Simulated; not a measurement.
# H2Si2Sn2Ca2, PBEsol: a self-consistent calculation at fixed positions

Program: an electronic-structure code (development build), plane waves with its own PAW datasets. The cell is disordered. It was generated, and needn't be a real material.

## Input

Lengths are in Å, energies in eV and positions fractional. Keys for the starting density, mixing and convergence are left out.

```yaml
crystal:
  lattice:
    - [5.466445, -0.653099, -1.040391]
    - [-0.760509, 5.307493, 0.057446]
    - [0.406707, 0.053025, 5.731911]
  atoms:
    - { symbol: H, position: [0.883685, 0.802913, 0.692366] }
    - { symbol: H, position: [0.249522, 0.048584, 0.636501] }
    - { symbol: Si, position: [0.105917, 0.050509, 0.941298] }
    - { symbol: Si, position: [0.924913, 0.005074, 0.328875] }
    - { symbol: Sn, position: [0.540925, 0.927732, 0.87779] }
    - { symbol: Sn, position: [0.825523, 0.565236, 0.035615] }
    - { symbol: Ca, position: [0.334266, 0.756486, 0.351978] }
    - { symbol: Ca, position: [0.689188, 0.364412, 0.523458] }
kpoints:
  mp_grid: { grid: [4, 4, 3], shift: [0.0, 0.5, 0.0] }
magnetization:
  spin_polarized: false
scf:
  occupations: { method: fermi_dirac }
  lower_state_search: "off"
hamiltonian:
  pseudopotentials: { kind: paw }
  xc: pbesol
basis:
  ecutwfc: 420
```

## Result

- Free energy: -16759.6259 eV per cell, -2094.9532 eV per atom (its zero depends on the PAW datasets)
- Energy extrapolated to zero smearing: -16759.5633 eV per cell
- Valence electrons: 58
- k-points at the start of the run: 24
- Spin: not polarised

Electrons near each atom are the smooth valence density's integral over a sphere (radii in Å: H 0.66, Si 1.40, Sn 1.40, Ca 1.40). The spheres may overlap, only waves up to 11 Å⁻¹ are summed, and the values aren't ionic charges.

| Atom | Electrons |
|---|---|
| H 1 | 0.56 |
| H 2 | 0.58 |
| Si 3 | 3.13 |
| Si 4 | 3.10 |
| Sn 5 | 12.32 |
| Sn 6 | 12.33 |
| Ca 7 | 8.52 |
| Ca 8 | 8.51 |

Long-wave Fourier components of the smooth valence density, as its integral over the cell times exp(-iG·r), in electrons:

| h k l | d, Å | Re | Im |
|---|---|---|---|
| 0 0 1 | 5.706 | 7.48 | 0.26 |
| 1 0 0 | 5.378 | -7.63 | 13.0 |
| 0 1 0 | 5.183 | 1.29 | 11.1 |
| 1 -1 0 | 4.327 | -13.4 | -7.52 |
| 1 0 -1 | 4.168 | 6.71 | 12.6 |
| 0 1 -1 | 3.877 | -1.95 | 0.22 |
| 0 1 1 | 3.797 | 5.37 | 14.2 |
| 1 0 1 | 3.700 | -1.76 | 0.71 |
| 1 -1 -1 | 3.585 | 2.27 | -0.54 |
| 1 1 0 | 3.330 | -3.23 | -13.3 |
| 1 -1 1 | 3.325 | -0.62 | -1.45 |
| 1 1 -1 | 2.991 | -17.8 | 4.84 |
| 0 0 2 | 2.853 | 10.3 | 8.23 |
| 1 1 1 | 2.773 | -19.9 | -10.4 |

This state isn't known to be the ground state.
